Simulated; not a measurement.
# Si2Rh2Lu, PBE with spin-orbit coupling: a self-consistent calculation at fixed positions

Program: an electronic-structure code (development build), plane waves with its own PAW datasets. The cell is a known structure type with other elements put in, at an estimated volume. It was generated, and needn't be a real material.

## Input

Lengths are in Å, energies in eV and positions fractional. Keys for the starting density, mixing and convergence are left out.

```yaml
crystal:
  lattice:
    - [0.0, 4.02242614, 0.0]
    - [4.02242614, 0.0, 0.0]
    - [2.01121357, 2.01121357, -4.89026106]
  atoms:
    - { symbol: Si, position: [0.375, 0.375, 0.25] }
    - { symbol: Si, position: [0.625, 0.625, 0.75] }
    - { symbol: Rh, position: [0.75, 0.25, 0.5], spin: 1, spin_axis: [0.35551, 0.35551, -0.86442] }
    - { symbol: Rh, position: [0.25, 0.75, 0.5], spin: 1, spin_axis: [0.35551, 0.35551, -0.86442] }
    - { symbol: Lu, position: [0.0, 0.0, 0.0] }
kpoints:
  mp_grid: { grid: [5, 5, 4], shift: [0.5, 0.5, 0.0] }
magnetization:
  noncollinear: true
  spin_orbit: true
scf:
  occupations: { method: fermi_dirac }
hamiltonian:
  pseudopotentials: { kind: paw_fr }
  xc: pbe
basis:
  ecutwfc: 420
```

## Result

- Free energy: -28835.9069 eV per cell, -5767.1814 eV per atom (its zero depends on the PAW datasets)
- Energy extrapolated to zero smearing: -28835.8696 eV per cell
- Valence electrons: 67
- k-points at the start of the run: 33
- Spin: spinor wavefunctions, with every site's spin moment under 0.01 μB

Electrons near each atom are the smooth valence density's integral over a sphere (radii in Å: Si 1.40, Rh 1.40, Lu 1.40). The spheres may overlap, only waves up to 11 Å⁻¹ are summed, and the values aren't ionic charges.

| Atom | Electrons |
|---|---|
| Si 1 | 4.03 |
| Si 2 | 4.03 |
| Rh 3 | 16.68 |
| Rh 4 | 16.68 |
| Lu 5 | 22.83 |

Long-wave Fourier components of the smooth valence density, as its integral over the cell times exp(-iG·r), in electrons:

| h k l | d, Å | Re | Im |
|---|---|---|---|
| 0 0 1 | 4.890 | -7.09 | 0.00 |
| 0 1 1 | 3.720 | 16.7 | 0.00 |
| 1 0 1 | 3.720 | 16.7 | 0.00 |
| 0 1 0 | 3.720 | 16.7 | 0.00 |
| 1 0 0 | 3.720 | 16.7 | 0.00 |
| 1 -1 0 | 2.844 | -2.05 | 0.00 |
| 1 1 1 | 2.844 | -2.05 | 0.00 |
| 0 1 2 | 2.533 | 16.2 | 0.00 |
| 1 0 2 | 2.533 | 16.2 | 0.00 |
| 0 1 -1 | 2.533 | 16.2 | 0.00 |
| 1 0 -1 | 2.533 | 16.2 | 0.00 |
| 1 1 2 | 2.459 | 32.5 | 0.00 |
| 1 -1 1 | 2.459 | 32.5 | 0.00 |
| 1 -1 -1 | 2.459 | 32.5 | 0.00 |

This state isn't known to be the ground state.
